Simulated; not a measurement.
# Se, LDA: a self-consistent calculation at fixed positions

Program: an electronic-structure code (development build), plane waves with its own PAW datasets. The system is an isolated atom, molecule or cluster in a periodic box.

## Input

Lengths are in Å, energies in eV and positions fractional. Keys for the starting density, mixing and convergence are left out.

```yaml
crystal:
  lattice:
    - [11.194407, 0.0, 0.0]
    - [0.0, 11.036247, 0.0]
    - [0.0, 0.0, 9.573115]
  atoms:
    - { symbol: Se, position: [0.962016, 0.369644, 0.444578] }
kpoints:
  mp_grid: { grid: [1, 1, 1], shift: [0.0, 0.0, 0.0] }
magnetization:
  spin_polarized: false
scf:
  occupations: { method: fermi_dirac }
  lower_state_search: "off"
hamiltonian:
  pseudopotentials: { kind: paw }
  xc: lda
basis:
  ecutwfc: 420
```

## Result

- Free energy: -5379.4777 eV per cell, -5379.4777 eV per atom (its zero depends on the PAW datasets)
- Energy extrapolated to zero smearing: -5379.2868 eV per cell
- Valence electrons: 16
- k-points at the start of the run: 1
- Spin: not polarised

Electrons near each atom are the smooth valence density's integral over a sphere (radii in Å: Se 1.40). The spheres may overlap, only waves up to 11 Å⁻¹ are summed, and the values aren't ionic charges.

| Atom | Electrons |
|---|---|
| Se 1 | 14.46 |

Long-wave Fourier components of the smooth valence density, as its integral over the cell times exp(-iG·r), in electrons:

| h k l | d, Å | Re | Im |
|---|---|---|---|
| 1 0 0 | 11.194 | 15.0 | 3.65 |
| 0 1 0 | 11.036 | -10.5 | -11.3 |
| 0 0 1 | 9.573 | -14.3 | -5.20 |
| 1 1 0 | 7.859 | -7.32 | -13.0 |
| 1 -1 0 | 7.859 | -12.5 | 8.18 |
| 1 0 1 | 7.276 | -12.3 | -8.17 |
| 1 0 -1 | 7.276 | -14.7 | 1.61 |
| 0 1 1 | 7.232 | 5.79 | 13.5 |
| 0 1 -1 | 7.232 | 13.1 | 6.69 |
| 1 1 1 | 6.074 | 2.34 | 14.1 |
| 1 1 -1 | 6.074 | 10.8 | 9.30 |
| 1 -1 1 | 6.074 | 13.9 | -3.28 |
| 1 -1 -1 | 6.074 | 8.55 | -11.4 |
| 2 0 0 | 5.597 | 12.4 | 6.43 |

This state isn't known to be the ground state.
